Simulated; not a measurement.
# F3KMn, a composed functional: a self-consistent calculation at fixed positions

Program: an electronic-structure code (development build), plane waves with its own PAW datasets. The cell matches entry 2102562 of the Crystallography Open Database, at 1.046 times its volume per atom.

## Input

Lengths are in Å, energies in eV and positions fractional. Keys for the starting density, mixing and convergence are left out.

```yaml
crystal:
  lattice:
    - [4.252824, 0.0, 0.0]
    - [0.0, 4.252824, 0.0]
    - [0.0, 0.0, 4.252824]
  atoms:
    - { symbol: F, position: [0.5, 0.0, 0.0] }
    - { symbol: F, position: [0.0, 0.5, 0.0] }
    - { symbol: F, position: [0.0, 0.0, 0.5] }
    - { symbol: K, position: [0.5, 0.5, 0.5] }
    - { symbol: Mn, position: [0.0, 0.0, 0.0], spin: 4.5 }
kpoints:
  mp_grid: { grid: [3, 3, 3], shift: [0, 0, 0] }
magnetization:
  spin_polarized: true
scf:
  occupations: { method: fermi_dirac }
hamiltonian:
  pseudopotentials: { kind: paw }
  xc:
    exchange: pbe
    correlation: pbe
    exx: [{ coeff: 0.178, omega: 0.956 }, { coeff: 0.05 }]
basis:
  ecutwfc: 420
```

## Result

The hybrid ran on the mesh above. Its free energy and density were then corrected to a 4×4×4 mesh, by adding the change that a PBE run showed between the two meshes.

- Free energy: -7866.2353 eV per cell, -1573.2471 eV per atom (its zero depends on the PAW datasets)
- Valence electrons: 45
- k-points at the start of the run: 4
- Spin: collinear
- Total spin moment of the cell: about 5.0 μB

Electrons near each atom are the smooth valence density's integral over a sphere (radii in Å: F 0.96, K 1.40, Mn 1.40). The spheres may overlap, only waves up to 11 Å⁻¹ are summed, and the values aren't ionic charges. The spin moments are the program's own, from other spheres that don't overlap.

| Atom | Electrons | Spin moment, μB |
|---|---|---|
| F 1 | 6.73 | 0.07 |
| F 2 | 6.73 | 0.07 |
| F 3 | 6.73 | 0.07 |
| K 4 | 7.80 | 0.00 |
| Mn 5 | 14.08 | 4.25 |

Long-wave Fourier components of the smooth valence density, as its integral over the cell times exp(-iG·r), in electrons:

| h k l | d, Å | Re | Im |
|---|---|---|---|
| 0 0 1 | 4.253 | 11.9 | 0.00 |
| 0 1 0 | 4.253 | 11.9 | 0.00 |
| 1 0 0 | 4.253 | 11.9 | 0.00 |
| 0 1 1 | 3.007 | 9.84 | 0.00 |
| 0 1 -1 | 3.007 | 9.84 | 0.00 |
| 1 0 1 | 3.007 | 9.84 | 0.00 |
| 1 0 -1 | 3.007 | 9.84 | 0.00 |
| 1 1 0 | 3.007 | 9.84 | 0.00 |
| 1 -1 0 | 3.007 | 9.84 | 0.00 |
| 1 1 1 | 2.455 | -9.55 | 0.00 |
| 1 1 -1 | 2.455 | -9.55 | 0.00 |
| 1 -1 1 | 2.455 | -9.55 | 0.00 |
| 1 -1 -1 | 2.455 | -9.55 | 0.00 |
| 0 0 2 | 2.126 | 24.2 | 0.00 |

This state isn't known to be the ground state.
